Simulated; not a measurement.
# RuF3, LDA +U: a self-consistent calculation at fixed positions

Program: an electronic-structure code (development build), plane waves with its own PAW datasets. The cell is a known structure type with other elements put in, at an estimated volume. It was generated, and needn't be a real material.

## Input

Lengths are in Å, energies in eV and positions fractional. Keys for the starting density, mixing and convergence are left out.

```yaml
crystal:
  lattice:
    - [3.90520181, 0.0, 0.0]
    - [0.0, 3.90520181, 0.0]
    - [0.0, 0.0, 3.90520181]
  atoms:
    - { symbol: Ru, position: [0.0, 0.0, 0.0], spin: 5.0 }
    - { symbol: F, position: [0.5, 0.0, 0.0] }
    - { symbol: F, position: [0.0, 0.5, 0.0] }
    - { symbol: F, position: [0.0, 0.0, 0.5] }
kpoints:
  mp_grid: { grid: [5, 5, 5], shift: [0.0, 0.0, 0.0] }
magnetization:
  spin_polarized: true
scf:
  occupations: { method: fermi_dirac }
hamiltonian:
  pseudopotentials: { kind: paw }
  xc: lda
  hubbard:
    projectors: all-electron-ortho-atomic
    sites: [{ species: Ru, l: d, u_eff: 3.1 }]
basis:
  ecutwfc: 420
```

## Result

- Free energy: -8134.6541 eV per cell, -2033.6635 eV per atom (its zero depends on the PAW datasets)
- Energy extrapolated to zero smearing: -8134.6360 eV per cell
- Valence electrons: 37
- k-points at the start of the run: 63 (the crystal's symmetry wasn't imposed)
- Spin: collinear
- Total spin moment of the cell: about 1.0 μB

Electrons near each atom are the smooth valence density's integral over a sphere (radii in Å: Ru 1.40, F 0.96). The spheres may overlap, only waves up to 11 Å⁻¹ are summed, and the values aren't ionic charges. The spin moments are the program's own, from other spheres that don't overlap.

| Atom | Electrons | Spin moment, μB |
|---|---|---|
| Ru 1 | 15.60 | 0.58 |
| F 2 | 6.75 | 0.06 |
| F 3 | 6.75 | 0.06 |
| F 4 | 6.75 | 0.06 |

Eigenvalues of the Hubbard occupation matrices (spin up; spin down):

- Ru 1 4d: 0.27 0.27 0.99 0.99 0.99; 0.26 0.26 0.35 0.94 0.94

Long-wave Fourier components of the smooth valence density, as its integral over the cell times exp(-iG·r), in electrons:

| h k l | d, Å | Re | Im |
|---|---|---|---|
| 0 0 1 | 3.905 | 17.4 | 0.00 |
| 0 1 0 | 3.905 | 17.4 | 0.00 |
| 1 0 0 | 3.905 | 17.4 | 0.00 |
| 0 1 1 | 2.761 | 3.62 | 0.00 |
| 0 1 -1 | 2.761 | 3.52 | 0.00 |
| 1 0 1 | 2.761 | 3.62 | 0.00 |
| 1 0 -1 | 2.761 | 3.52 | 0.00 |
| 1 1 0 | 2.761 | 3.62 | 0.00 |
| 1 -1 0 | 2.761 | 3.52 | 0.00 |
| 1 1 1 | 2.255 | -6.30 | 0.00 |
| 1 1 -1 | 2.255 | -6.36 | 0.00 |
| 1 -1 1 | 2.255 | -6.36 | 0.00 |
| 1 -1 -1 | 2.255 | -6.36 | 0.00 |
| 0 0 2 | 1.953 | 17.1 | 0.00 |

This state isn't known to be the ground state.
